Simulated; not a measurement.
# Na2H2O4RhV, a composed functional: a self-consistent calculation at fixed positions

Program: an electronic-structure code (development build), plane waves with its own PAW datasets. The cell is a stack of two films. It was generated, and needn't be a real material.

## Input

Lengths are in Å, energies in eV and positions fractional. Keys for the starting density, mixing and convergence are left out.

```yaml
crystal:
  lattice:
    - [2.83628, 0.001791, -0.002791]
    - [-0.730756, -4.849418, 0.004461]
    - [-0.008282, -0.006564, 8.36586]
  atoms:
    - { symbol: Na, position: [0.261214, 0.758484, 0.200287], spin: 0.0 }
    - { symbol: Na, position: [0.769669, 0.8512, 0.522062], spin: 0.0 }
    - { symbol: H, position: [0.971748, 0.209583, 0.045286], spin: 0.0 }
    - { symbol: H, position: [0.513115, 0.296958, 0.365021], spin: 0.0 }
    - { symbol: O, position: [0.891458, 0.055705, 0.279363], spin: 0.0 }
    - { symbol: O, position: [0.42707, 0.15508, 0.596477], spin: 0.0 }
    - { symbol: O, position: [0.60868, 0.45058, 0.124011], spin: 0.0 }
    - { symbol: O, position: [0.110575, 0.533059, 0.443496], spin: 0.0 }
    - { symbol: Rh, position: [0.574846, 0.218218, 0.817569], spin: 1.0 }
    - { symbol: V, position: [0.063377, 0.723408, 0.816891], spin: 2.0 }
kpoints:
  mp_grid: { grid: [6, 4, 2], shift: [0.0, 0.0, 0.0] }
magnetization:
  spin_polarized: true
scf:
  occupations: { method: gaussian, width: 0.0212 }
hamiltonian:
  pseudopotentials: { kind: paw }
  xc: { exchange: r2scan, correlation: pbe }
basis:
  ecutwfc: 500
```

## Result

- Free energy: -14600.4905 eV per cell, -1460.0491 eV per atom (its zero depends on the PAW datasets)
- Energy extrapolated to zero smearing: -14600.4904 eV per cell
- Valence electrons: 74
- k-points at the start of the run: 28
- Spin: collinear
- Total spin moment of the cell: about 0.2 μB

Electrons near each atom are the smooth valence density's integral over a sphere (radii in Å: Na 1.40, H 0.66, O 0.95, Rh 1.40, V 1.40). The spheres may overlap, only waves up to 11 Å⁻¹ are summed, and the values aren't ionic charges. The spin moments are the program's own, from other spheres that don't overlap.

| Atom | Electrons | Spin moment, μB |
|---|---|---|
| Na 1 | 8.86 | 0.00 |
| Na 2 | 8.92 | 0.00 |
| H 3 | 0.41 | 0.07 |
| H 4 | 0.30 | 0.09 |
| O 5 | 5.40 | -0.80 |
| O 6 | 5.55 | -0.44 |
| O 7 | 5.39 | -0.35 |
| O 8 | 5.38 | -0.80 |
| Rh 9 | 16.28 | -0.41 |
| V 10 | 11.78 | 2.67 |

Long-wave Fourier components of the smooth valence density, as its integral over the cell times exp(-iG·r), in electrons:

| h k l | d, Å | Re | Im |
|---|---|---|---|
| 0 0 1 | 8.366 | -1.25 | 9.02 |
| 0 1 0 | 4.849 | 3.70 | 2.36 |
| 0 1 1 | 4.198 | 2.73 | -0.16 |
| 0 1 -1 | 4.192 | -14.0 | -6.79 |
| 0 0 2 | 4.183 | -12.7 | 6.40 |
| 0 1 2 | 3.170 | -0.81 | 1.41 |
| 0 1 -2 | 3.165 | -5.87 | 2.00 |
| 1 0 0 | 2.804 | -1.83 | 2.34 |
| 0 0 3 | 2.789 | -29.6 | 1.48 |
| 1 0 -1 | 2.660 | 0.15 | 2.34 |
| 1 0 1 | 2.658 | -7.35 | -6.99 |
| 1 -1 0 | 2.602 | -10.3 | -12.2 |
| 1 -1 -1 | 2.486 | -21.4 | -4.49 |
| 1 -1 1 | 2.483 | 8.97 | -13.6 |

This state isn't known to be the ground state.
